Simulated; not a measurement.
# B2N2, r2SCAN: a self-consistent calculation at fixed positions

Program: an electronic-structure code (development build), plane waves with its own PAW datasets. The cell is a crystal's, with a point defect. It was generated, and needn't be a real material.

## Input

Lengths are in Å, energies in eV and positions fractional. Keys for the starting density, mixing and convergence are left out.

```yaml
crystal:
  lattice:
    - [1.299359, 2.217211, 0.037919]
    - [-1.270127, 2.200334, 0.011822]
    - [0.069555, 0.076543, 6.772809]
  atoms:
    - { symbol: B, position: [0.994584, 0.993862, 0.007903] }
    - { symbol: "N", position: [0.978004, 0.020152, 0.502659] }
    - { symbol: B, position: [0.353622, 0.326128, 0.035785] }
    - { symbol: "N", position: [0.65454, 0.625662, 0.946516] }
kpoints:
  mp_grid: { grid: [8, 8, 3], shift: [0.5, 0.0, 0.0] }
magnetization:
  spin_polarized: false
scf:
  occupations: { method: fermi_dirac }
  lower_state_search: "off"
hamiltonian:
  pseudopotentials: { kind: paw }
  xc: r2scan
basis:
  ecutwfc: 500
```

## Result

- Free energy: -1067.5269 eV per cell, -266.8817 eV per atom (its zero depends on the PAW datasets)
- Energy extrapolated to zero smearing: -1067.4693 eV per cell
- Valence electrons: 16
- k-points at the start of the run: 96
- Spin: not polarised

Electrons near each atom are the smooth valence density's integral over a sphere (radii in Å: B 1.15, N 1.02). The spheres may overlap, only waves up to 11 Å⁻¹ are summed, and the values aren't ionic charges.

| Atom | Electrons |
|---|---|
| B 1 | 5.29 |
| N 2 | 4.01 |
| B 3 | 4.94 |
| N 4 | 5.73 |

Long-wave Fourier components of the smooth valence density, as its integral over the cell times exp(-iG·r), in electrons:

| h k l | d, Å | Re | Im |
|---|---|---|---|
| 0 0 1 | 6.771 | 4.67 | 0.85 |
| 0 0 2 | 3.385 | 9.16 | 1.14 |
| 0 0 3 | 2.257 | 0.60 | 1.43 |
| 1 0 0 | 2.233 | 1.18 | 1.81 |
| 0 1 0 | 2.208 | 0.90 | 0.85 |
| 1 1 0 | 2.208 | 2.25 | -1.59 |
| 1 0 1 | 2.139 | -3.79 | 0.61 |
| 1 1 1 | 2.113 | -1.02 | -1.58 |
| 0 1 -1 | 2.103 | -2.44 | 1.80 |
| 1 0 -1 | 2.103 | -2.13 | 1.46 |
| 0 1 1 | 2.096 | -3.82 | 0.68 |
| 1 1 -1 | 2.086 | -2.90 | -1.31 |
| 1 0 2 | 1.889 | -0.14 | 0.36 |
| 1 1 2 | 1.869 | 3.13 | -1.24 |

This state isn't known to be the ground state.
